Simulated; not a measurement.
# Te6Zr2F, a composed functional: a self-consistent calculation at fixed positions

Program: an electronic-structure code (development build), plane waves with its own PAW datasets. The cell is a crystal's, with a point defect. It was generated, and needn't be a real material.

## Input

Lengths are in Å, energies in eV and positions fractional. Keys for the starting density, mixing and convergence are left out.

```yaml
crystal:
  lattice:
    - [5.925913, -0.028926, -0.068818]
    - [-0.019267, 4.02831, 0.010541]
    - [-1.518168, 0.033707, 10.381146]
  atoms:
    - { symbol: Te, position: [0.740698, 0.234922, 0.558262] }
    - { symbol: Te, position: [0.277218, 0.7524, 0.450187] }
    - { symbol: Te, position: [0.402994, 0.253433, 0.167284] }
    - { symbol: Te, position: [0.57581, 0.731457, 0.839679] }
    - { symbol: Te, position: [0.911388, 0.239434, 0.141562] }
    - { symbol: Te, position: [0.120968, 0.722681, 0.834648] }
    - { symbol: Zr, position: [0.268137, 0.266472, 0.668209] }
    - { symbol: Zr, position: [0.701609, 0.748637, 0.344402] }
    - { symbol: F, position: [0.223415, 0.76267, 0.059655] }
kpoints:
  mp_grid: { grid: [2, 3, 1], shift: [0, 0, 0] }
magnetization:
  spin_polarized: false
scf:
  occupations: { method: fermi_dirac }
hamiltonian:
  pseudopotentials: { kind: paw }
  xc: { exchange: pbesol, correlation: pbesol, exx: { coeff: 0.333 } }
basis:
  ecutwfc: 420
```

## Result

The hybrid ran on the mesh above. Its free energy and density were then corrected to a 3×5×2 mesh, by adding the change that a PBEsol run showed between the two meshes.

- Free energy: -50724.8501 eV per cell, -5636.0945 eV per atom (its zero depends on the PAW datasets)
- Valence electrons: 127
- k-points at the start of the run: 4
- Spin: not polarised

Electrons near each atom are the smooth valence density's integral over a sphere (radii in Å: Te 1.40, Zr 1.40, F 0.96). The spheres may overlap, only waves up to 11 Å⁻¹ are summed, and the values aren't ionic charges.

| Atom | Electrons |
|---|---|
| Te 1 | 14.15 |
| Te 2 | 14.15 |
| Te 3 | 13.97 |
| Te 4 | 14.10 |
| Te 5 | 13.95 |
| Te 6 | 14.15 |
| Zr 7 | 9.80 |
| Zr 8 | 9.70 |
| F 9 | 6.74 |

Long-wave Fourier components of the smooth valence density, as its integral over the cell times exp(-iG·r), in electrons:

| h k l | d, Å | Re | Im |
|---|---|---|---|
| 0 0 1 | 10.363 | -1.04 | -0.34 |
| 1 0 0 | 5.853 | -7.83 | -10.4 |
| 1 0 -1 | 5.476 | 0.46 | -7.39 |
| 0 0 2 | 5.181 | -4.12 | -5.72 |
| 1 0 1 | 4.787 | 11.1 | -6.50 |
| 1 0 -2 | 4.221 | 3.72 | 6.37 |
| 0 1 0 | 4.028 | -1.92 | 6.13 |
| 0 1 1 | 3.761 | -16.5 | 0.29 |
| 0 1 -1 | 3.748 | 13.3 | 7.38 |
| 1 0 2 | 3.610 | 2.64 | -6.10 |
| 0 0 3 | 3.454 | -35.6 | -9.19 |
| 1 -1 0 | 3.332 | -14.6 | 5.57 |
| 1 1 0 | 3.305 | 15.9 | -1.23 |
| 1 -1 -1 | 3.262 | 6.77 | 0.47 |

This state isn't known to be the ground state.
